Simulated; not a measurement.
# Ge2AgCoLa2, a composed functional: a self-consistent calculation at fixed positions

Program: an electronic-structure code (development build), plane waves with its own PAW datasets. The cell is a crystal's, with a point defect. It was generated, and needn't be a real material.

## Input

Lengths are in Å, energies in eV and positions fractional. Keys for the starting density, mixing and convergence are left out.

```yaml
crystal:
  lattice:
    - [2.148357, 3.778559, 0.002398]
    - [-2.330109, 3.883494, -0.076734]
    - [0.137078, -0.074346, 7.89037]
  atoms:
    - { symbol: Ge, position: [0.323483, 0.33091, 0.45188] }
    - { symbol: Ge, position: [0.669696, 0.669389, 0.96164] }
    - { symbol: Ag, position: [0.321621, 0.326142, 0.999385] }
    - { symbol: Co, position: [0.665078, 0.666602, 0.503267] }
    - { symbol: La, position: [0.986838, 0.001487, 0.250145] }
    - { symbol: La, position: [0.013283, 0.000166, 0.752951] }
kpoints:
  mp_grid: { grid: [5, 5, 3], shift: [0.5, 0.0, 0.5] }
magnetization:
  spin_polarized: false
scf:
  occupations: { method: fermi_dirac }
  lower_state_search: "off"
hamiltonian:
  pseudopotentials: { kind: paw }
  xc: { exchange: rpw86, correlation: pbe }
basis:
  ecutwfc: 420
```

## Result

- Free energy: -34058.0465 eV per cell, -5676.3411 eV per atom (its zero depends on the PAW datasets)
- Energy extrapolated to zero smearing: -34057.9347 eV per cell
- Valence electrons: 86
- k-points at the start of the run: 38
- Spin: not polarised

Electrons near each atom are the smooth valence density's integral over a sphere (radii in Å: Ge 1.40, Ag 1.40, Co 1.39, La 1.40). The spheres may overlap, only waves up to 11 Å⁻¹ are summed, and the values aren't ionic charges.

| Atom | Electrons |
|---|---|
| Ge 1 | 13.04 |
| Ge 2 | 13.15 |
| Ag 3 | 18.31 |
| Co 4 | 16.45 |
| La 5 | 8.24 |
| La 6 | 8.24 |

Long-wave Fourier components of the smooth valence density, as its integral over the cell times exp(-iG·r), in electrons:

| h k l | d, Å | Re | Im |
|---|---|---|---|
| 0 0 1 | 7.886 | 1.94 | -0.39 |
| 0 0 2 | 3.943 | 36.3 | 11.3 |
| 0 1 0 | 3.943 | -13.0 | -0.89 |
| 1 1 0 | 3.827 | -16.4 | -0.89 |
| 1 0 0 | 3.786 | -12.5 | -1.22 |
| 0 1 -1 | 3.584 | 5.64 | -6.56 |
| 0 1 1 | 3.472 | -4.83 | -6.20 |
| 1 1 -1 | 3.468 | -7.09 | 5.67 |
| 1 0 1 | 3.440 | -3.94 | -6.19 |
| 1 1 1 | 3.419 | 4.35 | 6.18 |
| 1 0 -1 | 3.386 | 4.81 | -6.18 |
| 0 1 -2 | 2.845 | -28.1 | 4.78 |
| 1 1 -2 | 2.771 | -27.3 | 3.30 |
| 1 0 2 | 2.759 | -23.9 | -4.02 |

This state isn't known to be the ground state.
